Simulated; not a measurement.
# Cu2Al2O4, PBE +U: a self-consistent calculation at fixed positions

Program: an electronic-structure code (development build), plane waves with its own PAW datasets. The cell matches entry 9008313 of the Crystallography Open Database, at 1.033 times its volume per atom.

## Input

Lengths are in Å, energies in eV and positions fractional. Keys for the starting density, mixing and convergence are left out.

```yaml
crystal:
  lattice:
    - [2.88925729, 0.0, 0.0]
    - [-1.44462865, 2.5021696, 0.0]
    - [0.0, 0.0, 11.41650896]
  atoms:
    - { symbol: Cu, position: [0.33333, 0.66667, 0.25] }
    - { symbol: Cu, position: [0.66666, 0.33333, 0.75] }
    - { symbol: Al, position: [0.0, 0.0, 0.0] }
    - { symbol: Al, position: [0.0, 0.0, 0.5] }
    - { symbol: O, position: [0.33333, 0.66667, 0.0859] }
    - { symbol: O, position: [0.66666, 0.33333, 0.5859] }
    - { symbol: O, position: [0.33333, 0.66667, 0.4141] }
    - { symbol: O, position: [0.66667, 0.33334, 0.9141] }
kpoints:
  mp_grid: { grid: [7, 7, 2], shift: [0.0, 0.0, 0.0] }
magnetization:
  spin_polarized: false
scf:
  occupations: { method: cold, width: 0.0241 }
hamiltonian:
  pseudopotentials: { kind: paw }
  xc: pbe
  hubbard: { projectors: atomic, sites: [{ species: Cu, l: d, u_eff: 2.68 }] }
basis:
  ecutwfc: 420
```

## Result

- Free energy: -16601.0273 eV per cell, -2075.1284 eV per atom (its zero depends on the PAW datasets)
- Energy extrapolated to zero smearing: -16601.0273 eV per cell
- Valence electrons: 68
- k-points at the start of the run: 16
- Spin: not polarised

Electrons near each atom are the smooth valence density's integral over a sphere (radii in Å: Cu 1.40, Al 1.40, O 0.95). The spheres may overlap, only waves up to 11 Å⁻¹ are summed, and the values aren't ionic charges.

| Atom | Electrons |
|---|---|
| Cu 1 | 18.88 |
| Cu 2 | 18.88 |
| Al 3 | 3.61 |
| Al 4 | 3.61 |
| O 5 | 5.85 |
| O 6 | 5.85 |
| O 7 | 5.85 |
| O 8 | 5.85 |

Eigenvalues of the Hubbard occupation matrices (for one spin):

- Cu 1 3d: 0.91 1.00 1.00 1.00 1.00
- Cu 2 3d: 0.91 1.00 1.00 1.00 1.00

Long-wave Fourier components of the smooth valence density, as its integral over the cell times exp(-iG·r), in electrons:

| h k l | d, Å | Re | Im |
|---|---|---|---|
| 0 0 2 | 5.708 | -20.7 | 0.00 |
| 0 0 4 | 2.854 | 19.7 | 0.00 |
| 0 1 0 | 2.502 | -20.8 | 0.00 |
| 1 0 0 | 2.502 | -20.8 | 0.00 |
| 1 -1 0 | 2.502 | -20.8 | 0.00 |
| 0 1 1 | 2.444 | 29.5 | 0.00 |
| 0 1 -1 | 2.444 | -29.5 | 0.00 |
| 1 0 1 | 2.444 | -29.5 | 0.00 |
| 1 0 -1 | 2.444 | 29.5 | 0.00 |
| 1 -1 1 | 2.444 | 29.5 | 0.00 |
| 1 -1 -1 | 2.444 | -29.5 | 0.00 |
| 0 1 2 | 2.292 | 9.21 | 0.00 |
| 0 1 -2 | 2.292 | 9.21 | 0.00 |
| 1 0 2 | 2.292 | 9.21 | 0.00 |

This state isn't known to be the ground state.
